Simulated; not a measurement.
# MoKRb2F6, PBE0: a self-consistent calculation at fixed positions

Program: an electronic-structure code (development build), plane waves with its own PAW datasets. The cell matches entry 1527539 of the Crystallography Open Database, at 1.013 times its volume per atom.

## Input

Lengths are in Å, energies in eV and positions fractional. Keys for the starting density, mixing and convergence are left out.

```yaml
crystal:
  lattice:
    - [0.0, 4.474726, 4.474726]
    - [4.474726, 0.0, 4.474726]
    - [4.474726, 4.474726, 0.0]
  atoms:
    - { symbol: Mo, position: [0.0, 0.0, 0.0] }
    - { symbol: K, position: [0.5, 0.5, 0.5] }
    - { symbol: Rb, position: [0.25, 0.25, 0.25] }
    - { symbol: Rb, position: [0.75, 0.75, 0.75] }
    - { symbol: F, position: [0.773, 0.227, 0.227] }
    - { symbol: F, position: [0.227, 0.773, 0.227] }
    - { symbol: F, position: [0.227, 0.773, 0.773] }
    - { symbol: F, position: [0.773, 0.227, 0.773] }
    - { symbol: F, position: [0.227, 0.227, 0.773] }
    - { symbol: F, position: [0.773, 0.773, 0.227] }
kpoints:
  mp_grid: { grid: [2, 2, 2], shift: [0, 0, 0] }
magnetization:
  spin_polarized: false
scf:
  occupations: { method: fermi_dirac }
hamiltonian:
  pseudopotentials: { kind: paw }
  xc: pbe0
basis:
  ecutwfc: 420
```

## Result

The hybrid ran on the mesh above. Its free energy and density were then corrected to a 4×4×4 mesh, by adding the change that a PBE run showed between the two meshes.

- Free energy: -17892.3770 eV per cell, -1789.2377 eV per atom (its zero depends on the PAW datasets)
- Valence electrons: 83
- k-points at the start of the run: 3
- Spin: not polarised

Electrons near each atom are the smooth valence density's integral over a sphere (radii in Å: Mo 1.40, K 1.40, Rb 1.40, F 0.96). The spheres may overlap, only waves up to 11 Å⁻¹ are summed, and the values aren't ionic charges.

| Atom | Electrons |
|---|---|
| Mo 1 | 12.90 |
| K 2 | 7.97 |
| Rb 3 | 7.44 |
| Rb 4 | 7.44 |
| F 5 | 6.76 |
| F 6 | 6.76 |
| F 7 | 6.76 |
| F 8 | 6.76 |
| F 9 | 6.76 |
| F 10 | 6.76 |

Long-wave Fourier components of the smooth valence density, as its integral over the cell times exp(-iG·r), in electrons:

| h k l | d, Å | Re | Im |
|---|---|---|---|
| 0 0 1 | 5.167 | 9.53 | 0.00 |
| 0 1 0 | 5.167 | 9.53 | 0.00 |
| 1 0 0 | 5.167 | 9.53 | 0.00 |
| 1 1 1 | 5.167 | 9.53 | 0.00 |
| 0 1 1 | 4.475 | 18.2 | 0.00 |
| 1 0 1 | 4.475 | 18.2 | 0.00 |
| 1 1 0 | 4.475 | 18.2 | 0.00 |
| 0 1 -1 | 3.164 | 11.8 | 0.00 |
| 1 0 -1 | 3.164 | 11.8 | 0.00 |
| 1 1 2 | 3.164 | 11.8 | 0.00 |
| 1 -1 0 | 3.164 | 11.8 | 0.00 |
| 1 2 1 | 3.164 | 11.8 | 0.00 |
| 2 1 1 | 3.164 | 11.8 | 0.00 |
| 1 1 -1 | 2.698 | 0.86 | 0.00 |

This state isn't known to be the ground state.
